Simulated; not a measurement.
# H12B4, r2SCAN: a self-consistent calculation at fixed positions

Program: an electronic-structure code (development build), plane waves with its own PAW datasets. The cell is strained, with displaced atoms. It was generated, and needn't be a real material.

## Input

Lengths are in Å, energies in eV and positions fractional. Keys for the starting density, mixing and convergence are left out.

```yaml
crystal:
  lattice:
    - [4.502702, -0.015604, 0.023039]
    - [-0.023031, 6.558399, -0.026645]
    - [-1.536287, -0.0173, 5.488461]
  atoms:
    - { symbol: H, position: [0.22161, 0.502226, 0.813564] }
    - { symbol: H, position: [0.283173, 0.002108, 0.703602] }
    - { symbol: H, position: [0.793762, 0.482906, 0.203601] }
    - { symbol: H, position: [0.716245, 0.97285, 0.312877] }
    - { symbol: H, position: [0.098897, 0.382404, 0.462992] }
    - { symbol: H, position: [0.38963, 0.874515, 0.044681] }
    - { symbol: H, position: [0.875878, 0.61285, 0.525166] }
    - { symbol: H, position: [0.610585, 0.12958, 0.978229] }
    - { symbol: H, position: [0.828386, 0.347518, 0.686128] }
    - { symbol: H, position: [0.688052, 0.837109, 0.846688] }
    - { symbol: H, position: [0.212292, 0.642155, 0.340303] }
    - { symbol: H, position: [0.270625, 0.153331, 0.175984] }
    - { symbol: B, position: [0.018236, 0.452011, 0.643798] }
    - { symbol: B, position: [0.486916, 0.953126, 0.841403] }
    - { symbol: B, position: [0.991892, 0.54261, 0.35504] }
    - { symbol: B, position: [0.487797, 0.030939, 0.13534] }
kpoints:
  mp_grid: { grid: [4, 3, 4], shift: [0.0, 0.0, 0.0] }
magnetization:
  spin_polarized: false
scf:
  occupations: { method: tetrahedron }
  lower_state_search: "off"
hamiltonian:
  pseudopotentials: { kind: paw }
  xc: r2scan
basis:
  ecutwfc: 500
```

## Result

- Free energy: -817.2726 eV per cell, -51.0795 eV per atom (its zero depends on the PAW datasets)
- Valence electrons: 24
- k-points at the start of the run: 26
- Spin: not polarised

Electrons near each atom are the smooth valence density's integral over a sphere (radii in Å: H 0.66, B 1.15). The spheres may overlap, only waves up to 11 Å⁻¹ are summed, and the values aren't ionic charges.

| Atom | Electrons |
|---|---|
| H 1 | 0.80 |
| H 2 | 0.88 |
| H 3 | 0.84 |
| H 4 | 0.72 |
| H 5 | 0.85 |
| H 6 | 0.83 |
| H 7 | 0.80 |
| H 8 | 0.74 |
| H 9 | 0.82 |
| H 10 | 0.80 |
| H 11 | 0.78 |
| H 12 | 0.70 |
| B 13 | 3.62 |
| B 14 | 3.47 |
| B 15 | 3.68 |
| B 16 | 3.44 |

Long-wave Fourier components of the smooth valence density, as its integral over the cell times exp(-iG·r), in electrons:

| h k l | d, Å | Re | Im |
|---|---|---|---|
| 0 1 0 | 6.558 | -0.17 | 0.16 |
| 0 0 1 | 5.496 | -0.01 | -0.06 |
| 1 0 0 | 4.342 | 0.21 | -0.53 |
| 0 1 -1 | 4.229 | 6.53 | -0.02 |
| 0 1 1 | 4.196 | 6.81 | 0.06 |
| 1 0 -1 | 3.954 | -7.27 | 0.02 |
| 1 -1 0 | 3.635 | -9.43 | 0.43 |
| 1 1 0 | 3.606 | -9.66 | -0.89 |
| 1 -1 -1 | 3.389 | 1.97 | -0.04 |
| 1 1 -1 | 3.383 | -1.48 | -0.27 |
| 0 2 0 | 3.279 | 7.65 | 0.72 |
| 1 0 1 | 3.038 | -5.18 | -0.25 |
| 0 2 -1 | 2.826 | 3.22 | 0.29 |
| 0 2 1 | 2.806 | -3.67 | -0.04 |

This state isn't known to be the ground state.
